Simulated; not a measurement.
# Pt12Ni4, r2SCAN: a self-consistent calculation at fixed positions

Program: an electronic-structure code (development build), plane waves with its own PAW datasets. The cell is a known structure type with other elements put in, at an estimated volume. It was generated, and needn't be a real material.

## Input

Lengths are in Å, energies in eV and positions fractional. Keys for the starting density, mixing and convergence are left out.

```yaml
crystal:
  lattice:
    - [5.89016, 0.0, 0.0]
    - [0.0, 8.198848, 0.0]
    - [0.0, 0.0, 5.408682]
  atoms:
    - { symbol: Pt, position: [0.17975, 0.06439, 0.17745] }
    - { symbol: Pt, position: [0.32025, 0.93561, 0.67745] }
    - { symbol: Pt, position: [0.67975, 0.43561, 0.32255] }
    - { symbol: Pt, position: [0.82025, 0.56439, 0.82255] }
    - { symbol: Pt, position: [0.82025, 0.93561, 0.82255] }
    - { symbol: Pt, position: [0.67975, 0.06439, 0.32255] }
    - { symbol: Pt, position: [0.32025, 0.56439, 0.67745] }
    - { symbol: Pt, position: [0.17975, 0.43561, 0.17745] }
    - { symbol: Pt, position: [0.03218, 0.25, 0.63694] }
    - { symbol: Pt, position: [0.46782, 0.75, 0.13694] }
    - { symbol: Pt, position: [0.53218, 0.25, 0.86306] }
    - { symbol: Pt, position: [0.96782, 0.75, 0.36306] }
    - { symbol: Ni, position: [0.3917, 0.25, 0.4477] }
    - { symbol: Ni, position: [0.1083, 0.75, 0.9477] }
    - { symbol: Ni, position: [0.8917, 0.25, 0.0523] }
    - { symbol: Ni, position: [0.6083, 0.75, 0.5523] }
kpoints:
  mp_grid: { grid: [3, 3, 4], shift: [0.0, 0.0, 0.5] }
magnetization:
  spin_polarized: false
scf:
  occupations: { method: fermi_dirac }
  lower_state_search: "off"
hamiltonian:
  pseudopotentials: { kind: paw }
  xc: r2scan
basis:
  ecutwfc: 500
```

## Result

- Free energy: -173815.4268 eV per cell, -10863.4642 eV per atom (its zero depends on the PAW datasets)
- Energy extrapolated to zero smearing: -173814.9736 eV per cell
- Valence electrons: 288
- k-points at the start of the run: 8
- Spin: not polarised

Electrons near each atom are the smooth valence density's integral over a sphere (radii in Å: Pt 1.40, Ni 1.38). The spheres may overlap, only waves up to 11 Å⁻¹ are summed, and the values aren't ionic charges.

| Atom | Electrons |
|---|---|
| Pt 1 | 16.84 |
| Pt 2 | 16.84 |
| Pt 3 | 16.84 |
| Pt 4 | 16.84 |
| Pt 5 | 16.84 |
| Pt 6 | 16.84 |
| Pt 7 | 16.84 |
| Pt 8 | 16.84 |
| Pt 9 | 16.85 |
| Pt 10 | 16.85 |
| Pt 11 | 16.85 |
| Pt 12 | 16.85 |
| Ni 13 | 18.25 |
| Ni 14 | 18.25 |
| Ni 15 | 18.25 |
| Ni 16 | 18.25 |

Long-wave Fourier components of the smooth valence density, as its integral over the cell times exp(-iG·r), in electrons:

| h k l | d, Å | Re | Im |
|---|---|---|---|
| 0 1 1 | 4.515 | -17.4 | 0.00 |
| 0 1 -1 | 4.515 | 17.4 | 0.00 |
| 0 2 0 | 4.099 | -40.6 | 0.00 |
| 1 0 1 | 3.984 | 30.5 | 0.00 |
| 1 0 -1 | 3.984 | 30.5 | 0.00 |
| 1 1 1 | 3.583 | 25.7 | 0.00 |
| 1 1 -1 | 3.583 | 25.7 | 0.00 |
| 1 -1 1 | 3.583 | -25.7 | 0.00 |
| 1 -1 -1 | 3.583 | -25.7 | 0.00 |
| 2 0 0 | 2.945 | -3.65 | 0.00 |
| 1 2 1 | 2.857 | -1.96 | 0.00 |
| 1 2 -1 | 2.857 | -1.96 | 0.00 |
| 1 -2 1 | 2.857 | -1.96 | 0.00 |
| 1 -2 -1 | 2.857 | -1.96 | 0.00 |

This state isn't known to be the ground state.
